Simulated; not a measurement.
# Br2N2Hf2, r2SCAN: a self-consistent calculation at fixed positions

Program: an electronic-structure code (development build), plane waves with its own PAW datasets. The cell is disordered. It was generated, and needn't be a real material.

## Input

Lengths are in Å, energies in eV and positions fractional. Keys for the starting density, mixing and convergence are left out.

```yaml
crystal:
  lattice:
    - [4.802283, 0.087556, -0.331041]
    - [0.398485, 5.352474, 0.639622]
    - [0.102123, 0.006359, 4.975416]
  atoms:
    - { symbol: Br, position: [0.780517, 0.695031, 0.096586] }
    - { symbol: Br, position: [0.46008, 0.909818, 0.525322] }
    - { symbol: "N", position: [0.154971, 0.348314, 0.413946] }
    - { symbol: "N", position: [0.146183, 0.60219, 0.706017] }
    - { symbol: Hf, position: [0.191749, 0.085693, 0.994001] }
    - { symbol: Hf, position: [0.661883, 0.390971, 0.627512] }
kpoints:
  mp_grid: { grid: [4, 4, 4], shift: [0.5, 0.5, 0.5] }
magnetization:
  spin_polarized: false
scf:
  occupations: { method: fermi_dirac, width: 0.0674 }
  lower_state_search: "off"
hamiltonian:
  pseudopotentials: { kind: paw }
  xc: r2scan
basis:
  ecutwfc: 500
```

## Result

- Free energy: -37816.3024 eV per cell, -6302.7171 eV per atom (its zero depends on the PAW datasets)
- Energy extrapolated to zero smearing: -37816.2716 eV per cell
- Valence electrons: 76
- k-points at the start of the run: 32
- Spin: not polarised

Electrons near each atom are the smooth valence density's integral over a sphere (radii in Å: Br 1.40, N 1.02, Hf 1.40). The spheres may overlap, only waves up to 11 Å⁻¹ are summed, and the values aren't ionic charges.

| Atom | Electrons |
|---|---|
| Br 1 | 6.09 |
| Br 2 | 6.18 |
| N 3 | 4.44 |
| N 4 | 4.38 |
| Hf 5 | 23.49 |
| Hf 6 | 23.53 |

Long-wave Fourier components of the smooth valence density, as its integral over the cell times exp(-iG·r), in electrons:

| h k l | d, Å | Re | Im |
|---|---|---|---|
| 0 1 0 | 5.344 | -1.71 | -18.8 |
| 0 0 1 | 4.931 | 0.89 | 16.4 |
| 1 0 0 | 4.789 | -2.32 | -5.09 |
| 0 1 1 | 3.875 | 33.3 | -9.26 |
| 1 1 0 | 3.738 | 4.49 | -24.9 |
| 1 0 -1 | 3.542 | 22.8 | -14.7 |
| 1 -1 0 | 3.417 | 9.62 | -26.0 |
| 0 1 -1 | 3.416 | 17.8 | 11.7 |
| 1 0 1 | 3.339 | 7.27 | -27.5 |
| 1 1 1 | 3.041 | -10.3 | 2.43 |
| 1 -1 -1 | 2.985 | 7.04 | 3.01 |
| 1 1 -1 | 2.920 | -13.2 | -26.5 |
| 0 2 0 | 2.672 | 9.75 | 2.08 |
| 1 -1 1 | 2.660 | 28.8 | -8.61 |

This state isn't known to be the ground state.
